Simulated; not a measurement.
# Ru2TbSb2, r2SCAN: a self-consistent calculation at fixed positions

Program: an electronic-structure code (development build), plane waves with its own PAW datasets. The cell is a known structure type with other elements put in, at an estimated volume. It was generated, and needn't be a real material.

## Input

Lengths are in Å, energies in eV and positions fractional. Keys for the starting density, mixing and convergence are left out.

```yaml
crystal:
  lattice:
    - [0.0, 4.50521396, 0.0]
    - [4.50521396, 0.0, 0.0]
    - [2.25260698, 2.25260698, -5.19496574]
  atoms:
    - { symbol: Ru, position: [0.75, 0.25, 0.5], spin: 2.0 }
    - { symbol: Ru, position: [0.25, 0.75, 0.5], spin: 2.0 }
    - { symbol: Tb, position: [0.0, 0.0, 0.0], spin: 6.0 }
    - { symbol: Sb, position: [0.371, 0.371, 0.258] }
    - { symbol: Sb, position: [0.629, 0.629, 0.742] }
kpoints:
  mp_grid: { grid: [4, 4, 4], shift: [0.0, 0.0, 0.0] }
magnetization:
  spin_polarized: true
scf:
  occupations: { method: fermi_dirac }
hamiltonian:
  pseudopotentials: { kind: paw }
  xc: r2scan
basis:
  ecutwfc: 500
```

## Result

- Free energy: -34738.8023 eV per cell, -6947.7605 eV per atom (its zero depends on the PAW datasets)
- Energy extrapolated to zero smearing: -34738.7376 eV per cell
- Valence electrons: 81
- k-points at the start of the run: 36 (the crystal's symmetry wasn't imposed)
- Spin: collinear
- Total spin moment of the cell: about 5.9 μB

Electrons near each atom are the smooth valence density's integral over a sphere (radii in Å: Ru 1.40, Tb 1.40, Sb 1.40). The spheres may overlap, only waves up to 11 Å⁻¹ are summed, and the values aren't ionic charges. The spin moments are the program's own, from other spheres that don't overlap.

| Atom | Electrons | Spin moment, μB |
|---|---|---|
| Ru 1 | 15.28 | -0.01 |
| Ru 2 | 15.28 | -0.01 |
| Tb 3 | 16.60 | 5.89 |
| Sb 4 | 13.48 | -0.01 |
| Sb 5 | 13.48 | -0.01 |

Long-wave Fourier components of the smooth valence density, as its integral over the cell times exp(-iG·r), in electrons:

| h k l | d, Å | Re | Im |
|---|---|---|---|
| 0 0 1 | 5.195 | -12.6 | 0.00 |
| 0 1 0 | 4.133 | -1.14 | 0.00 |
| 0 1 1 | 4.133 | -1.14 | 0.00 |
| 1 0 0 | 4.133 | -1.14 | 0.00 |
| 1 0 1 | 4.133 | -1.14 | 0.00 |
| 1 1 1 | 3.186 | 10.1 | 0.00 |
| 1 -1 0 | 3.186 | 10.1 | 0.00 |
| 0 1 2 | 2.746 | 23.1 | 0.00 |
| 0 1 -1 | 2.746 | 23.1 | 0.00 |
| 1 0 2 | 2.746 | 23.1 | 0.00 |
| 1 0 -1 | 2.746 | 23.1 | 0.00 |
| 1 1 0 | 2.716 | 27.3 | 0.00 |
| 1 1 2 | 2.716 | 27.3 | 0.00 |
| 1 -1 1 | 2.716 | 27.3 | 0.00 |

This state isn't known to be the ground state. An open f shell has many self-consistent states, and a run often ends in a higher one.
